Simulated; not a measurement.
# ZnSc, PBE: a self-consistent calculation at fixed positions

Program: an electronic-structure code (development build), plane waves with its own PAW datasets. The cell is strained, with displaced atoms. It was generated, and needn't be a real material.

## Input

Lengths are in Å, energies in eV and positions fractional. Keys for the starting density, mixing and convergence are left out.

```yaml
crystal:
  lattice:
    - [3.401764, -0.012078, -0.011986]
    - [-0.012078, 3.407467, 0.001048]
    - [-0.011986, 0.001048, 3.406772]
  atoms:
    - { symbol: Zn, position: [0.501964, 0.49277, 0.508812] }
    - { symbol: Sc, position: [0.994492, 0.994777, 0.022092] }
kpoints:
  mp_grid: { grid: [5, 5, 5], shift: [0.0, 0.5, 0.5] }
magnetization:
  spin_polarized: false
scf:
  occupations: { method: fermi_dirac }
  lower_state_search: "off"
hamiltonian:
  pseudopotentials: { kind: paw }
  xc: pbe
basis:
  ecutwfc: 420
```

## Result

- Free energy: -5455.6103 eV per cell, -2727.8051 eV per atom (its zero depends on the PAW datasets)
- Energy extrapolated to zero smearing: -5455.5821 eV per cell
- Valence electrons: 23
- k-points at the start of the run: 63
- Spin: not polarised

Electrons near each atom are the smooth valence density's integral over a sphere (radii in Å: Zn 1.40, Sc 1.40). The spheres may overlap, only waves up to 11 Å⁻¹ are summed, and the values aren't ionic charges.

| Atom | Electrons |
|---|---|
| Zn 1 | 11.29 |
| Sc 2 | 9.38 |

Long-wave Fourier components of the smooth valence density, as its integral over the cell times exp(-iG·r), in electrons:

| h k l | d, Å | Re | Im |
|---|---|---|---|
| 0 1 0 | 3.407 | -2.09 | -0.18 |
| 0 0 1 | 3.407 | -2.15 | -0.47 |
| 1 0 0 | 3.402 | -2.11 | 0.36 |
| 1 -1 0 | 2.416 | 12.4 | -0.41 |
| 1 0 -1 | 2.416 | 12.3 | 1.19 |
| 0 1 1 | 2.410 | 12.4 | -0.61 |
| 0 1 -1 | 2.409 | 12.3 | 1.60 |
| 1 1 0 | 2.399 | 12.3 | 0.58 |
| 1 0 1 | 2.399 | 12.3 | -1.02 |
| 1 -1 -1 | 1.976 | -2.20 | 0.59 |
| 1 -1 1 | 1.966 | -2.16 | 0.15 |
| 1 1 -1 | 1.966 | -2.22 | 0.28 |
| 1 1 1 | 1.957 | -2.17 | -0.15 |
| 0 2 0 | 1.704 | 8.65 | 0.71 |

This state isn't known to be the ground state.
